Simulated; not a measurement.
# Ag2S6Ta2, PBE with spin-orbit coupling: a self-consistent calculation at fixed positions

Program: an electronic-structure code (development build), plane waves with its own PAW datasets. The cell is strained, with displaced atoms. It was generated, and needn't be a real material.

## Input

Lengths are in Å, energies in eV and positions fractional. Keys for the starting density, mixing and convergence are left out.

```yaml
crystal:
  lattice:
    - [3.412368, 0.004675, 0.000569]
    - [1.696447, -7.065375, 0.007384]
    - [-0.001307, 0.007825, -7.832431]
  atoms:
    - { symbol: Ag, position: [0.041393, 0.998244, 0.721723] }
    - { symbol: Ag, position: [0.001075, 0.005388, 0.242599] }
    - { symbol: S, position: [0.790204, 0.248061, 0.994462] }
    - { symbol: S, position: [0.096726, 0.792652, 0.519109] }
    - { symbol: S, position: [0.791227, 0.638001, 0.844701] }
    - { symbol: S, position: [0.249828, 0.35403, 0.336419] }
    - { symbol: Ta, position: [0.290768, 0.479329, 0.026313] }
    - { symbol: Ta, position: [0.768347, 0.540773, 0.51206] }
    - { symbol: S, position: [0.771675, 0.658036, 0.167293] }
    - { symbol: S, position: [0.356637, 0.32838, 0.70025] }
kpoints:
  mp_grid: { grid: [5, 3, 3], shift: [0.5, 0.0, 0.5] }
magnetization:
  noncollinear: true
  spin_orbit: true
scf:
  occupations: { method: fermi_dirac }
hamiltonian:
  pseudopotentials: { kind: paw_fr }
  xc: pbe
basis:
  ecutwfc: 420
```

## Result

- Free energy: -40510.6602 eV per cell, -4051.0660 eV per atom (its zero depends on the PAW datasets)
- Energy extrapolated to zero smearing: -40510.6396 eV per cell
- Valence electrons: 100
- k-points at the start of the run: 23
- Spin: spinor wavefunctions, with every site's spin moment under 0.01 μB

Electrons near each atom are the smooth valence density's integral over a sphere (radii in Å: Ag 1.40, S 1.32, Ta 1.40). The spheres may overlap, only waves up to 11 Å⁻¹ are summed, and the values aren't ionic charges.

| Atom | Electrons |
|---|---|
| Ag 1 | 18.12 |
| Ag 2 | 17.89 |
| S 3 | 5.69 |
| S 4 | 5.69 |
| S 5 | 5.51 |
| S 6 | 5.46 |
| Ta 7 | 11.76 |
| Ta 8 | 11.18 |
| S 9 | 5.60 |
| S 10 | 5.28 |

Long-wave Fourier components of the smooth valence density, as its integral over the cell times exp(-iG·r), in electrons:

| h k l | d, Å | Re | Im |
|---|---|---|---|
| 0 0 1 | 7.832 | -1.15 | -0.17 |
| 0 1 0 | 7.068 | 2.63 | 0.41 |
| 0 1 -1 | 5.252 | -3.88 | -6.68 |
| 0 1 1 | 5.242 | -4.65 | -5.01 |
| 0 0 2 | 3.916 | -13.0 | -9.76 |
| 0 2 0 | 3.534 | 31.3 | -1.12 |
| 0 1 -2 | 3.428 | -37.6 | 6.29 |
| 0 1 2 | 3.423 | -34.6 | -1.81 |
| 1 0 0 | 3.319 | 28.1 | -1.58 |
| 1 1 0 | 3.315 | 20.9 | -0.07 |
| 0 2 -1 | 3.224 | -0.80 | -0.01 |
| 0 2 1 | 3.219 | -2.15 | -3.00 |
| 1 0 1 | 3.056 | -2.99 | -4.65 |
| 1 0 -1 | 3.056 | -6.08 | -1.95 |

This state isn't known to be the ground state.
